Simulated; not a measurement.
# SbNiMn, r2SCAN: a self-consistent calculation at fixed positions

Program: an electronic-structure code (development build), plane waves with its own PAW datasets. The cell is strained, with displaced atoms. It was generated, and needn't be a real material.

## Input

Lengths are in Å, energies in eV and positions fractional. Keys for the starting density, mixing and convergence are left out.

```yaml
crystal:
  lattice:
    - [0.001741, 3.069476, 3.056447]
    - [3.054585, -0.004159, 3.062347]
    - [3.058, 3.078791, -0.007574]
  atoms:
    - { symbol: Sb, position: [0.988159, 0.000907, 0.968879] }
    - { symbol: Ni, position: [0.514437, 0.491507, 0.499449] }
    - { symbol: Mn, position: [0.212941, 0.217568, 0.297062] }
kpoints:
  mp_grid: { grid: [5, 5, 5], shift: [0.0, 0.0, 0.0] }
magnetization:
  spin_polarized: false
scf:
  occupations: { method: tetrahedron }
  lower_state_search: "off"
hamiltonian:
  pseudopotentials: { kind: paw }
  xc: r2scan
basis:
  ecutwfc: 500
```

## Result

- Free energy: -16246.0373 eV per cell, -5415.3458 eV per atom (its zero depends on the PAW datasets)
- Valence electrons: 48
- k-points at the start of the run: 63
- Spin: not polarised

Electrons near each atom are the smooth valence density's integral over a sphere (radii in Å: Sb 1.40, Ni 1.38, Mn 1.40). The spheres may overlap, only waves up to 11 Å⁻¹ are summed, and the values aren't ionic charges.

| Atom | Electrons |
|---|---|
| Sb 1 | 13.18 |
| Ni 2 | 17.31 |
| Mn 3 | 14.59 |

Long-wave Fourier components of the smooth valence density, as its integral over the cell times exp(-iG·r), in electrons:

| h k l | d, Å | Re | Im |
|---|---|---|---|
| 0 0 1 | 3.547 | -8.13 | -8.99 |
| 0 1 0 | 3.542 | -2.21 | -12.0 |
| 1 1 1 | 3.535 | -6.50 | 14.4 |
| 1 0 0 | 3.533 | -1.88 | -9.00 |
| 1 0 1 | 3.076 | 11.8 | 1.88 |
| 1 1 0 | 3.063 | 13.2 | -4.43 |
| 0 1 1 | 3.055 | 12.0 | 3.47 |
| 0 1 -1 | 2.175 | 24.6 | 3.15 |
| 1 1 2 | 2.170 | 24.9 | 1.24 |
| 1 -1 0 | 2.166 | 25.6 | -0.86 |
| 2 1 1 | 2.166 | 24.7 | 3.69 |
| 1 0 -1 | 2.164 | 24.4 | 2.24 |
| 1 2 1 | 2.163 | 25.0 | 4.59 |
| 1 0 2 | 1.856 | -2.69 | 9.59 |

This state isn't known to be the ground state.
